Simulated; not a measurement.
# CoTh, PBE: a self-consistent calculation at fixed positions

Program: an electronic-structure code (development build), plane waves with its own PAW datasets. The cell is a known structure type with other elements put in, at an estimated volume. It was generated, and needn't be a real material.

## Input

Lengths are in Å, energies in eV and positions fractional. Keys for the starting density, mixing and convergence are left out.

```yaml
crystal:
  lattice:
    - [3.622885, 0.0, 0.0]
    - [0.0, 3.622885, 0.0]
    - [0.0, 0.0, 3.622885]
  atoms:
    - { symbol: Co, position: [0.0, 0.0, 0.0] }
    - { symbol: Th, position: [0.5, 0.5, 0.5] }
kpoints:
  mp_grid: { grid: [5, 5, 5], shift: [0.0, 0.0, 0.0] }
magnetization:
  spin_polarized: false
scf:
  occupations: { method: fermi_dirac }
  lower_state_search: "off"
hamiltonian:
  pseudopotentials: { kind: paw }
  xc: pbe
basis:
  ecutwfc: 420
```

## Result

- Free energy: -18359.7821 eV per cell, -9179.8910 eV per atom (its zero depends on the PAW datasets)
- Energy extrapolated to zero smearing: -18359.7355 eV per cell
- Valence electrons: 29
- k-points at the start of the run: 10
- Spin: not polarised

Electrons near each atom are the smooth valence density's integral over a sphere (radii in Å: Co 1.39, Th 1.40). The spheres may overlap, only waves up to 11 Å⁻¹ are summed, and the values aren't ionic charges.

| Atom | Electrons |
|---|---|
| Co 1 | 16.39 |
| Th 2 | 8.63 |

Long-wave Fourier components of the smooth valence density, as the integral over the cell of the density times exp(-iG·r), in electrons:

| h k l | d, Å | Re | Im |
|---|---|---|---|
| 0 0 1 | 3.623 | 8.49 | 0.00 |
| 0 1 0 | 3.623 | 8.49 | 0.00 |
| 1 0 0 | 3.623 | 8.49 | 0.00 |
| 0 1 1 | 2.562 | 14.1 | 0.00 |
| 0 1 -1 | 2.562 | 14.1 | 0.00 |
| 1 0 1 | 2.562 | 14.1 | 0.00 |
| 1 0 -1 | 2.562 | 14.1 | 0.00 |
| 1 1 0 | 2.562 | 14.1 | 0.00 |
| 1 -1 0 | 2.562 | 14.1 | 0.00 |
| 1 1 1 | 2.092 | 8.51 | 0.00 |
| 1 1 -1 | 2.092 | 8.51 | 0.00 |
| 1 -1 1 | 2.092 | 8.51 | 0.00 |
| 1 -1 -1 | 2.092 | 8.51 | 0.00 |
| 0 0 2 | 1.811 | 9.25 | 0.00 |

This state isn't known to be the ground state. Spin polarisation was switched off, and a magnetic state may lie much lower.
